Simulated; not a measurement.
# Hg2Y, PBE: a self-consistent calculation at fixed positions

Program: an electronic-structure code (development build), plane waves with its own PAW datasets. The cell is a known structure type with other elements put in, at an estimated volume. It was generated, and needn't be a real material.

## Input

Lengths are in Å, energies in eV and positions fractional. Keys for the starting density, mixing and convergence are left out.

```yaml
crystal:
  lattice:
    - [4.912658, 0.0, 0.0]
    - [-2.456329, 4.25449, 0.0]
    - [0.0, 0.0, 3.522985]
  atoms:
    - { symbol: Hg, position: [0.3333, 0.6667, 0.4783] }
    - { symbol: Hg, position: [0.6667, 0.3333, 0.5217] }
    - { symbol: "Y", position: [0.0, 0.0, 0.0] }
kpoints:
  mp_grid: { grid: [4, 4, 5], shift: [0.0, 0.0, 0.0] }
magnetization:
  spin_polarized: false
scf:
  occupations: { method: gaussian, width: 0.0408 }
  lower_state_search: "off"
hamiltonian:
  pseudopotentials: { kind: paw }
  xc: pbe
basis:
  ecutwfc: 420
```

## Result

- Free energy: -31476.8101 eV per cell, -10492.2700 eV per atom (its zero depends on the PAW datasets)
- Energy extrapolated to zero smearing: -31476.8088 eV per cell
- Valence electrons: 51
- k-points at the start of the run: 27
- Spin: not polarised

Electrons near each atom are the smooth valence density's integral over a sphere (radii in Å: Hg 1.40, Y 1.40). The spheres may overlap, only waves up to 11 Å⁻¹ are summed, and the values aren't ionic charges.

| Atom | Electrons |
|---|---|
| Hg 1 | 18.67 |
| Hg 2 | 18.67 |
| Y 3 | 8.75 |

Long-wave Fourier components of the smooth valence density, as its integral over the cell times exp(-iG·r), in electrons:

| h k l | d, Å | Re | Im |
|---|---|---|---|
| 0 1 0 | 4.255 | -8.43 | 0.00 |
| 1 0 0 | 4.255 | -8.43 | 0.00 |
| 1 -1 0 | 4.255 | -8.44 | 0.00 |
| 0 0 1 | 3.523 | -21.8 | 0.00 |
| 0 1 1 | 2.713 | 18.5 | 0.00 |
| 0 1 -1 | 2.713 | 13.1 | 0.00 |
| 1 0 1 | 2.713 | 13.1 | 0.00 |
| 1 0 -1 | 2.713 | 18.5 | 0.00 |
| 1 -1 1 | 2.713 | 18.5 | 0.00 |
| 1 -1 -1 | 2.713 | 13.2 | 0.00 |
| 1 1 0 | 2.456 | 24.4 | 0.00 |
| 1 -2 0 | 2.456 | 24.4 | 0.00 |
| 2 -1 0 | 2.456 | 24.4 | 0.00 |
| 0 2 0 | 2.127 | -5.23 | 0.00 |

This state isn't known to be the ground state.
